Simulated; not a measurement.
# Co2O4, PBEsol +U: a self-consistent calculation at fixed positions

Program: an electronic-structure code (development build), plane waves with its own PAW datasets. The cell is a known structure type with other elements put in, at an estimated volume. It was generated, and needn't be a real material.

## Input

Lengths are in Å, energies in eV and positions fractional. Keys for the starting density, mixing and convergence are left out.

```yaml
crystal:
  lattice:
    - [4.50446431, 0.0, 0.0]
    - [0.0, 4.50446431, 0.0]
    - [0.0, 0.0, 2.96101717]
  atoms:
    - { symbol: Co, position: [0.0, 0.0, 0.0], spin: 5.0 }
    - { symbol: Co, position: [0.5, 0.5, 0.5], spin: 5.0 }
    - { symbol: O, position: [0.304, 0.304, 0.0] }
    - { symbol: O, position: [0.696, 0.696, 0.0] }
    - { symbol: O, position: [0.804, 0.196, 0.5] }
    - { symbol: O, position: [0.196, 0.804, 0.5] }
kpoints:
  mp_grid: { grid: [4, 4, 6], shift: [0.5, 0.5, 0.5] }
magnetization:
  spin_polarized: true
scf:
  occupations: { method: gaussian, width: 0.089 }
hamiltonian:
  pseudopotentials: { kind: paw }
  xc: pbesol
  hubbard:
    projectors: all-electron-ortho-atomic
    sites: [{ species: Co, l: d, u_eff: 4.85 }]
basis:
  ecutwfc: 420
```

## Result

- Free energy: -12417.7417 eV per cell, -2069.6236 eV per atom (its zero depends on the PAW datasets)
- Energy extrapolated to zero smearing: -12417.7277 eV per cell
- Valence electrons: 58
- k-points at the start of the run: 48 (the crystal's symmetry wasn't imposed)
- Spin: collinear
- Total spin moment of the cell: about 2.0 μB

Electrons near each atom are the smooth valence density's integral over a sphere (radii in Å: Co 1.39, O 0.95). The spheres may overlap, only waves up to 11 Å⁻¹ are summed, and the values aren't ionic charges. The spin moments are the program's own, from other spheres that don't overlap.

| Atom | Electrons | Spin moment, μB |
|---|---|---|
| Co 1 | 17.40 | 1.68 |
| Co 2 | 17.40 | 1.68 |
| O 3 | 5.54 | -0.37 |
| O 4 | 5.54 | -0.37 |
| O 5 | 5.54 | -0.37 |
| O 6 | 5.54 | -0.37 |

Long-wave Fourier components of the smooth valence density, as the integral over the cell of the density times exp(-iG·r), in electrons:

| h k l | d, Å | Re | Im |
|---|---|---|---|
| 1 1 0 | 3.185 | 27.3 | 0.00 |
| 1 -1 0 | 3.185 | 27.3 | 0.00 |
| 0 1 1 | 2.474 | 17.1 | 0.00 |
| 0 1 -1 | 2.474 | 17.1 | 0.00 |
| 1 0 1 | 2.474 | 17.1 | 0.00 |
| 1 0 -1 | 2.474 | 17.1 | 0.00 |
| 0 2 0 | 2.252 | 10.3 | 0.00 |
| 2 0 0 | 2.252 | 10.3 | 0.00 |
| 1 1 1 | 2.169 | -11.6 | 0.00 |
| 1 1 -1 | 2.169 | -11.6 | 0.00 |
| 1 -1 1 | 2.169 | 11.6 | 0.00 |
| 1 -1 -1 | 2.169 | 11.6 | 0.00 |
| 1 2 0 | 2.014 | 7.08 | 0.00 |
| 1 -2 0 | 2.014 | -7.08 | 0.00 |

This state isn't known to be the ground state.
